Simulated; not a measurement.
# O8Re2Bi2, RPBE with spin-orbit coupling: a self-consistent calculation at fixed positions

Program: an electronic-structure code (development build), plane waves with its own PAW datasets. The cell is strained, with displaced atoms. It was generated, and needn't be a real material.

## Input

Lengths are in Å, energies in eV and positions fractional. Keys for the starting density, mixing and convergence are left out.

```yaml
crystal:
  lattice:
    - [3.772891, -0.001078, 0.00632]
    - [1.888539, -7.333569, -0.007641]
    - [-0.00911, -0.008015, -5.436872]
  atoms:
    - { symbol: O, position: [0.171771, 0.604835, 0.53761] }
    - { symbol: O, position: [0.836817, 0.376986, 0.005328] }
    - { symbol: O, position: [0.844084, 0.335565, 0.476211] }
    - { symbol: O, position: [0.179953, 0.635058, 0.988266] }
    - { symbol: Re, position: [0.094688, 0.838669, 0.754095] }
    - { symbol: Re, position: [0.909947, 0.172393, 0.206848] }
    - { symbol: Bi, position: [0.334123, 0.405442, 0.714141] }
    - { symbol: Bi, position: [0.693004, 0.604802, 0.257762] }
    - { symbol: O, position: [0.599343, 0.821866, 0.747429] }
    - { symbol: O, position: [0.453847, 0.169665, 0.267116] }
    - { symbol: O, position: [0.039944, 0.002633, 0.989762] }
    - { symbol: O, position: [0.006578, 0.979126, 0.476076] }
kpoints:
  mp_grid: { grid: [5, 3, 4], shift: [0.0, 0.5, 0.0] }
magnetization:
  noncollinear: true
  spin_orbit: true
scf:
  occupations: { method: fermi_dirac }
hamiltonian:
  pseudopotentials: { kind: paw_fr }
  xc: rpbe
basis:
  ecutwfc: 420
```

## Result

- Free energy: -51268.6037 eV per cell, -4272.3836 eV per atom (its zero depends on the PAW datasets)
- Energy extrapolated to zero smearing: -51268.5580 eV per cell
- Valence electrons: 108
- k-points at the start of the run: 31
- Spin: spinor wavefunctions, with every site's spin moment under 0.01 μB

Electrons near each atom are the smooth valence density's integral over a sphere (radii in Å: O 0.95, Re 1.40, Bi 1.40). The spheres may overlap, only waves up to 11 Å⁻¹ are summed, and the values aren't ionic charges.

| Atom | Electrons |
|---|---|
| O 1 | 6.00 |
| O 2 | 5.83 |
| O 3 | 5.83 |
| O 4 | 5.78 |
| Re 5 | 15.13 |
| Re 6 | 15.41 |
| Bi 7 | 13.44 |
| Bi 8 | 12.80 |
| O 9 | 5.84 |
| O 10 | 5.86 |
| O 11 | 6.06 |
| O 12 | 5.79 |

Long-wave Fourier components of the smooth valence density, as its integral over the cell times exp(-iG·r), in electrons:

| h k l | d, Å | Re | Im |
|---|---|---|---|
| 0 1 0 | 7.333 | -6.60 | -0.12 |
| 0 0 1 | 5.437 | -0.17 | 0.44 |
| 0 1 1 | 4.374 | -14.1 | -0.78 |
| 0 1 -1 | 4.361 | 20.1 | 0.66 |
| 0 2 0 | 3.667 | -1.54 | 0.75 |
| 1 1 0 | 3.654 | 21.5 | 0.00 |
| 1 0 0 | 3.653 | 18.7 | -0.01 |
| 0 2 1 | 3.044 | -35.0 | -2.05 |
| 1 0 -1 | 3.038 | -17.9 | 1.92 |
| 1 1 -1 | 3.037 | 22.1 | -5.99 |
| 0 2 -1 | 3.036 | 32.8 | -4.89 |
| 1 1 1 | 3.029 | -16.5 | -3.50 |
| 1 0 1 | 3.027 | 24.1 | 0.71 |
| 1 2 0 | 2.988 | 6.42 | -3.79 |

This state isn't known to be the ground state.
